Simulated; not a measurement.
# H3CaNi, r2SCAN: a self-consistent calculation at fixed positions

Program: an electronic-structure code (development build), plane waves with its own PAW datasets. The cell is strained, with displaced atoms. It was generated, and needn't be a real material.

## Input

Lengths are in Å, energies in eV and positions fractional. Keys for the starting density, mixing and convergence are left out.

```yaml
crystal:
  lattice:
    - [3.358088, -0.077791, 0.087921]
    - [-0.077791, 3.517981, 0.007027]
    - [0.087921, 0.007027, 3.662038]
  atoms:
    - { symbol: H, position: [0.470644, 0.013994, 0.025099] }
    - { symbol: H, position: [0.025256, 0.52836, 0.967765] }
    - { symbol: H, position: [0.934047, 0.967321, 0.470424] }
    - { symbol: Ca, position: [0.521843, 0.464183, 0.512761] }
    - { symbol: Ni, position: [0.969147, 0.990788, 0.007218] }
kpoints:
  mp_grid: { grid: [5, 5, 5], shift: [0.5, 0.0, 0.5] }
magnetization:
  spin_polarized: false
scf:
  occupations: { method: gaussian, width: 0.0303 }
  lower_state_search: "off"
hamiltonian:
  pseudopotentials: { kind: paw }
  xc: r2scan
basis:
  ecutwfc: 500
```

## Result

- Free energy: -7717.0344 eV per cell, -1543.4069 eV per atom (its zero depends on the PAW datasets)
- Energy extrapolated to zero smearing: -7717.0340 eV per cell
- Valence electrons: 31
- k-points at the start of the run: 63
- Spin: not polarised

Electrons near each atom are the smooth valence density's integral over a sphere (radii in Å: H 0.66, Ca 1.40, Ni 1.38). The spheres may overlap, only waves up to 11 Å⁻¹ are summed, and the values aren't ionic charges.

| Atom | Electrons |
|---|---|
| H 1 | 0.71 |
| H 2 | 0.69 |
| H 3 | 0.69 |
| Ca 4 | 8.55 |
| Ni 5 | 18.07 |

Long-wave Fourier components of the smooth valence density, as its integral over the cell times exp(-iG·r), in electrons:

| h k l | d, Å | Re | Im |
|---|---|---|---|
| 0 0 1 | 3.658 | 9.12 | -0.26 |
| 0 1 0 | 3.515 | 9.22 | -0.34 |
| 1 0 0 | 3.353 | 8.70 | 3.69 |
| 0 1 1 | 2.542 | 16.6 | 0.44 |
| 1 0 1 | 2.536 | 16.5 | 0.46 |
| 0 1 -1 | 2.528 | 16.3 | 3.00 |
| 1 -1 0 | 2.483 | 16.0 | -0.05 |
| 1 0 -1 | 2.412 | 15.7 | 2.07 |
| 1 1 0 | 2.373 | 15.4 | 3.85 |
| 1 -1 1 | 2.087 | 5.93 | 2.25 |
| 1 1 1 | 2.028 | 5.44 | 1.89 |
| 1 -1 -1 | 2.023 | 5.54 | 2.81 |
| 1 1 -1 | 1.956 | 5.18 | 2.37 |
| 0 0 2 | 1.829 | 13.8 | -1.19 |

This state isn't known to be the ground state.
